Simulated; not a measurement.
# CdNa4P2, PBE: a self-consistent calculation at fixed positions

Program: an electronic-structure code (development build), plane waves with its own PAW datasets. The cell is strained, with displaced atoms. It was generated, and needn't be a real material.

## Input

Lengths are in Å, energies in eV and positions fractional. Keys for the starting density, mixing and convergence are left out.

```yaml
crystal:
  lattice:
    - [2.753885, 4.957494, -0.09747]
    - [-2.732401, 4.945091, 0.059413]
    - [-2.987955, 1.609437, 9.236523]
  atoms:
    - { symbol: Cd, position: [0.984934, 0.010889, 0.996005] }
    - { symbol: Na, position: [0.390285, 0.20409, 0.18126] }
    - { symbol: Na, position: [0.611654, 0.797339, 0.815305] }
    - { symbol: P, position: [0.089505, 0.829805, 0.266122] }
    - { symbol: P, position: [0.901739, 0.188213, 0.733337] }
    - { symbol: Na, position: [0.198109, 0.591992, 0.622065] }
    - { symbol: Na, position: [0.792602, 0.408, 0.385527] }
kpoints:
  mp_grid: { grid: [4, 4, 2], shift: [0.5, 0.0, 0.5] }
magnetization:
  spin_polarized: false
scf:
  occupations: { method: fermi_dirac, width: 0.0131 }
  lower_state_search: "off"
hamiltonian:
  pseudopotentials: { kind: paw }
  xc: pbe
basis:
  ecutwfc: 420
```

## Result

- Free energy: -15713.0188 eV per cell, -2244.7170 eV per atom (its zero depends on the PAW datasets)
- Energy extrapolated to zero smearing: -15713.0188 eV per cell
- Valence electrons: 66
- k-points at the start of the run: 16
- Spin: not polarised

Electrons near each atom are the smooth valence density's integral over a sphere (radii in Å: Cd 1.40, Na 1.40, P 1.39). The spheres may overlap, only waves up to 11 Å⁻¹ are summed, and the values aren't ionic charges.

| Atom | Electrons |
|---|---|
| Cd 1 | 18.82 |
| Na 2 | 8.15 |
| Na 3 | 8.15 |
| P 4 | 4.23 |
| P 5 | 4.27 |
| Na 6 | 8.14 |
| Na 7 | 8.14 |

Long-wave Fourier components of the smooth valence density, as its integral over the cell times exp(-iG·r), in electrons:

| h k l | d, Å | Re | Im |
|---|---|---|---|
| 0 0 1 | 9.153 | 12.4 | 0.83 |
| 1 1 0 | 4.879 | 14.6 | 0.52 |
| 0 1 1 | 4.752 | 15.0 | -1.22 |
| 1 0 0 | 4.690 | 15.2 | 1.95 |
| 1 1 1 | 4.646 | 8.99 | 0.71 |
| 1 0 -1 | 4.610 | 10.8 | 0.47 |
| 0 0 2 | 4.577 | 0.67 | 0.52 |
| 0 1 0 | 4.458 | 11.0 | -1.31 |
| 1 1 -1 | 4.030 | 6.38 | 0.72 |
| 0 1 2 | 4.012 | 5.81 | -0.64 |
| 1 0 1 | 3.842 | 5.04 | 1.71 |
| 1 0 -2 | 3.713 | 38.3 | 1.23 |
| 1 1 2 | 3.664 | 37.8 | 1.17 |
| 0 1 -1 | 3.530 | 38.0 | -0.99 |

This state isn't known to be the ground state.
